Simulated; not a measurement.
# AuAl2, HSE06 with spin-orbit coupling: a self-consistent calculation at fixed positions

Program: an electronic-structure code (development build), plane waves with its own PAW datasets. The cell is strained, with displaced atoms. It was generated, and needn't be a real material.

## Input

Lengths are in Å, energies in eV and positions fractional. Keys for the starting density, mixing and convergence are left out.

```yaml
crystal:
  lattice:
    - [-0.010677, 3.030835, 3.026829]
    - [3.038892, -0.013119, 3.029272]
    - [3.034333, 3.028718, -0.00856]
  atoms:
    - { symbol: Au, position: [0.963858, 0.004637, 0.07809] }
    - { symbol: Al, position: [0.254969, 0.216634, 0.273858] }
    - { symbol: Al, position: [0.761607, 0.753059, 0.689639] }
kpoints:
  mp_grid: { grid: [3, 3, 3], shift: [0, 0, 0] }
magnetization:
  noncollinear: true
  spin_orbit: true
scf:
  occupations: { method: fermi_dirac }
hamiltonian:
  pseudopotentials: { kind: paw_fr }
  xc: hse06
basis:
  ecutwfc: 420
```

## Result

The hybrid ran on the mesh above. Its free energy and density were then corrected to a 5×5×5 mesh, by adding the change that a PBE run showed between the two meshes.

- Free energy: -14241.8160 eV per cell, -4747.2720 eV per atom (its zero depends on the PAW datasets)
- Valence electrons: 25
- k-points at the start of the run: 14
- Spin: spinor wavefunctions, with every site's spin moment under 0.01 μB

Electrons near each atom are the smooth valence density's integral over a sphere (radii in Å: Au 1.40, Al 1.40). The spheres may overlap, only waves up to 11 Å⁻¹ are summed, and the values aren't ionic charges.

| Atom | Electrons |
|---|---|
| Au 1 | 18.30 |
| Al 2 | 2.18 |
| Al 3 | 2.45 |

Long-wave Fourier components of the smooth valence density, as its integral over the cell times exp(-iG·r), in electrons:

| h k l | d, Å | Re | Im |
|---|---|---|---|
| 0 1 0 | 3.514 | 13.4 | -0.37 |
| 1 0 0 | 3.511 | 12.9 | 3.00 |
| 0 0 1 | 3.507 | 11.2 | -6.36 |
| 1 1 1 | 3.494 | 12.8 | -3.81 |
| 0 1 1 | 3.042 | 9.29 | -6.15 |
| 1 0 1 | 3.036 | 10.5 | -3.18 |
| 1 1 0 | 3.032 | 10.6 | 2.31 |
| 1 -1 0 | 2.154 | 7.40 | 1.98 |
| 1 0 -1 | 2.150 | 5.60 | 5.12 |
| 0 1 -1 | 2.150 | 6.70 | 3.49 |
| 1 2 1 | 2.145 | 7.23 | -2.46 |
| 1 1 2 | 2.144 | 5.23 | -5.48 |
| 2 1 1 | 2.142 | 7.55 | -0.51 |
| 1 -1 -1 | 1.836 | 4.30 | 4.08 |

This state isn't known to be the ground state.
